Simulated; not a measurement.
# F2Ba2O2Pd, PBE with spin-orbit coupling: a self-consistent calculation at fixed positions

Program: an electronic-structure code (development build), plane waves with its own PAW datasets. The cell is strained, with displaced atoms. It was generated, and needn't be a real material.

## Input

Lengths are in Å, energies in eV and positions fractional. Keys for the starting density, mixing and convergence are left out.

```yaml
crystal:
  lattice:
    - [0.002202, 4.016173, 0.018263]
    - [4.041972, 0.002202, -0.007189]
    - [2.034282, 1.978204, -6.838457]
  atoms:
    - { symbol: F, position: [0.758002, 0.285343, 0.489958] }
    - { symbol: F, position: [0.285392, 0.792881, 0.465384] }
    - { symbol: Ba, position: [0.391557, 0.411932, 0.261994] }
    - { symbol: Ba, position: [0.606522, 0.61344, 0.761133] }
    - { symbol: O, position: [0.551626, 0.979663, 0.993778] }
    - { symbol: O, position: [0.059921, 0.488009, 0.996694] }
    - { symbol: Pd, position: [0.001959, 0.073668, 0.982435], spin: 1, spin_axis: [0.27476, 0.26719, -0.92364] }
kpoints:
  mp_grid: { grid: [5, 5, 3], shift: [0.5, 0.5, 0.5] }
magnetization:
  noncollinear: true
  spin_orbit: true
scf:
  occupations: { method: fermi_dirac, width: 0.0752 }
hamiltonian:
  pseudopotentials: { kind: paw_fr }
  xc: pbe
basis:
  ecutwfc: 420
```

## Result

- Free energy: -21639.7403 eV per cell, -3091.3915 eV per atom (its zero depends on the PAW datasets)
- Energy extrapolated to zero smearing: -21639.7399 eV per cell
- Valence electrons: 64
- k-points at the start of the run: 75
- Spin: spinor wavefunctions, with every site's spin moment under 0.01 μB

Electrons near each atom are the smooth valence density's integral over a sphere (radii in Å: F 0.96, Ba 1.40, O 0.95, Pd 1.40). The spheres may overlap, only waves up to 11 Å⁻¹ are summed, and the values aren't ionic charges.

| Atom | Electrons |
|---|---|
| F 1 | 6.72 |
| F 2 | 6.72 |
| Ba 3 | 7.52 |
| Ba 4 | 7.53 |
| O 5 | 5.76 |
| O 6 | 5.86 |
| Pd 7 | 18.21 |

Long-wave Fourier components of the smooth valence density, as the integral over the cell of the density times exp(-iG·r), in electrons:

| h k l | d, Å | Re | Im |
|---|---|---|---|
| 0 0 1 | 6.844 | 14.2 | 0.23 |
| 0 1 1 | 3.880 | 7.38 | -3.47 |
| 0 1 0 | 3.873 | 4.17 | -5.23 |
| 1 0 0 | 3.863 | 4.43 | -0.33 |
| 1 0 1 | 3.844 | 7.10 | 1.41 |
| 0 0 2 | 3.422 | 24.6 | 7.85 |
| 0 1 2 | 3.031 | 15.4 | -3.65 |
| 1 0 -1 | 3.028 | 17.6 | -1.79 |
| 0 1 -1 | 3.020 | 12.8 | -5.78 |
| 1 0 2 | 3.001 | 17.3 | 1.39 |
| 1 1 1 | 2.850 | -2.52 | -0.41 |
| 1 -1 0 | 2.847 | -2.25 | 8.04 |
| 1 -1 -1 | 2.637 | 12.4 | 6.97 |
| 1 1 0 | 2.635 | 12.1 | -6.66 |

This state isn't known to be the ground state.
